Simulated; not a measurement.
# Pb3Lu, r2SCAN: a self-consistent calculation at fixed positions

Program: an electronic-structure code (development build), plane waves with its own PAW datasets. The cell is strained, with displaced atoms. It was generated, and needn't be a real material.

## Input

Lengths are in Å, energies in eV and positions fractional. Keys for the starting density, mixing and convergence are left out.

```yaml
crystal:
  lattice:
    - [5.00906, 0.022363, 0.049494]
    - [0.022363, 4.868236, -0.052063]
    - [0.049494, -0.052063, 4.905759]
  atoms:
    - { symbol: Pb, position: [0.998121, 0.508199, 0.457982] }
    - { symbol: Pb, position: [0.492715, 0.98335, 0.501391] }
    - { symbol: Pb, position: [0.538999, 0.500311, 0.97891] }
    - { symbol: Lu, position: [0.999, 0.994961, 0.963352] }
kpoints:
  mp_grid: { grid: [4, 4, 4], shift: [0.0, 0.0, 0.0] }
magnetization:
  spin_polarized: false
scf:
  occupations: { method: fermi_dirac }
  lower_state_search: "off"
hamiltonian:
  pseudopotentials: { kind: paw }
  xc: r2scan
basis:
  ecutwfc: 500
```

## Result

- Free energy: -50507.0543 eV per cell, -12626.7636 eV per atom (its zero depends on the PAW datasets)
- Energy extrapolated to zero smearing: -50507.0250 eV per cell
- Valence electrons: 67
- k-points at the start of the run: 36
- Spin: not polarised

Electrons near each atom are the smooth valence density's integral over a sphere (radii in Å: Pb 1.40, Lu 1.40). The spheres may overlap, only waves up to 11 Å⁻¹ are summed, and the values aren't ionic charges.

| Atom | Electrons |
|---|---|
| Pb 1 | 12.04 |
| Pb 2 | 12.03 |
| Pb 3 | 12.04 |
| Lu 4 | 22.66 |

Long-wave Fourier components of the smooth valence density, as its integral over the cell times exp(-iG·r), in electrons:

| h k l | d, Å | Re | Im |
|---|---|---|---|
| 1 0 0 | 5.008 | 10.7 | 2.41 |
| 0 0 1 | 4.904 | 10.0 | 3.52 |
| 0 1 0 | 4.867 | 10.2 | 2.36 |
| 1 0 1 | 3.540 | 9.66 | 3.31 |
| 1 1 0 | 3.507 | 9.62 | -2.34 |
| 0 1 -1 | 3.492 | 9.13 | -6.14 |
| 1 -1 0 | 3.474 | 9.54 | -2.56 |
| 1 0 -1 | 3.469 | 10.1 | 1.71 |
| 0 1 1 | 3.418 | 9.02 | 4.62 |
| 1 -1 1 | 2.875 | 37.3 | 4.43 |
| 1 1 -1 | 2.854 | 36.6 | -6.79 |
| 1 1 1 | 2.851 | 36.9 | 6.18 |
| 1 -1 -1 | 2.797 | 36.0 | -8.40 |
| 2 0 0 | 2.504 | 32.6 | -1.93 |

This state isn't known to be the ground state.
